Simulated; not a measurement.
# Pr4Sn2Zn10, PBE: a self-consistent calculation at fixed positions

Program: an electronic-structure code (development build), plane waves with its own PAW datasets. The cell is a slab in vacuum. It was generated, and needn't be a real material.

## Input

Lengths are in Å, energies in eV and positions fractional. Keys for the starting density, mixing and convergence are left out.

```yaml
crystal:
  lattice:
    - [8.937194, 0.0, 0.0]
    - [-0.021502, 4.50182, 0.0]
    - [0.0, 0.0, 19.385495]
  atoms:
    - { symbol: Pr, position: [0.716651, 0.105984, 0.289455] }
    - { symbol: Pr, position: [0.241807, 0.668028, 0.370588] }
    - { symbol: Pr, position: [0.005893, 0.102908, 0.119686] }
    - { symbol: Pr, position: [0.501797, 0.096824, 0.106668] }
    - { symbol: Sn, position: [0.751198, 0.57154, 0.155225] }
    - { symbol: Sn, position: [0.258929, 0.627267, 0.057841] }
    - { symbol: Zn, position: [0.884152, 0.710281, 0.390046] }
    - { symbol: Zn, position: [0.388391, 0.170843, 0.272334] }
    - { symbol: Zn, position: [0.086933, 0.165007, 0.275956] }
    - { symbol: Zn, position: [0.5782, 0.700668, 0.393158] }
    - { symbol: Zn, position: [0.971215, 0.67136, 0.237161] }
    - { symbol: Zn, position: [0.462598, 0.105326, 0.417368] }
    - { symbol: Zn, position: [0.00266, 0.200627, 0.405823] }
    - { symbol: Zn, position: [0.514206, 0.636867, 0.24424] }
    - { symbol: Zn, position: [0.74067, 0.628163, 0.017724] }
    - { symbol: Zn, position: [0.240978, 0.559755, 0.199783] }
kpoints:
  mp_grid: { grid: [2, 4, 1], shift: [0.5, 0.0, 0.0] }
magnetization:
  spin_polarized: false
scf:
  occupations: { method: methfessel_paxton, width: 0.1983 }
  lower_state_search: "off"
hamiltonian:
  pseudopotentials: { kind: paw }
  xc: pbe
basis:
  ecutwfc: 420
```

## Result

- Free energy: -72973.3499 eV per cell, -4560.8344 eV per atom (its zero depends on the PAW datasets)
- Energy extrapolated to zero smearing: -72973.3231 eV per cell
- Valence electrons: 200
- k-points at the start of the run: 4
- Spin: not polarised

Electrons near each atom are the smooth valence density's integral over a sphere (radii in Å: Pr 1.40, Sn 1.40, Zn 1.40). The spheres may overlap, only waves up to 11 Å⁻¹ are summed, and the values aren't ionic charges.

| Atom | Electrons |
|---|---|
| Pr 1 | 10.41 |
| Pr 2 | 10.40 |
| Pr 3 | 10.35 |
| Pr 4 | 10.34 |
| Sn 5 | 12.46 |
| Sn 6 | 12.23 |
| Zn 7 | 11.21 |
| Zn 8 | 11.34 |
| Zn 9 | 11.34 |
| Zn 10 | 11.35 |
| Zn 11 | 11.41 |
| Zn 12 | 11.27 |
| Zn 13 | 11.20 |
| Zn 14 | 11.38 |
| Zn 15 | 10.93 |
| Zn 16 | 11.27 |

Long-wave Fourier components of the smooth valence density, as its integral over the cell times exp(-iG·r), in electrons:

| h k l | d, Å | Re | Im |
|---|---|---|---|
| 0 0 1 | 19.386 | 2.64 | -142 |
| 0 0 2 | 9.693 | -30.7 | 11.1 |
| 1 0 0 | 8.937 | -2.84 | -0.65 |
| 1 0 1 | 8.116 | -4.32 | 2.28 |
| 1 0 -1 | 8.116 | 4.48 | 2.32 |
| 1 0 2 | 6.570 | -5.13 | 6.46 |
| 1 0 -2 | 6.570 | -2.84 | 9.04 |
| 0 0 3 | 6.462 | 17.0 | -27.1 |
| 1 0 3 | 5.237 | 2.16 | 2.78 |
| 1 0 -3 | 5.237 | -7.64 | -1.68 |
| 0 0 4 | 4.846 | -9.92 | 5.75 |
| 0 1 0 | 4.502 | -13.1 | 18.1 |
| 2 0 0 | 4.468 | 10.7 | 2.46 |
| 0 1 1 | 4.385 | -10.2 | 16.0 |

This state isn't known to be the ground state.
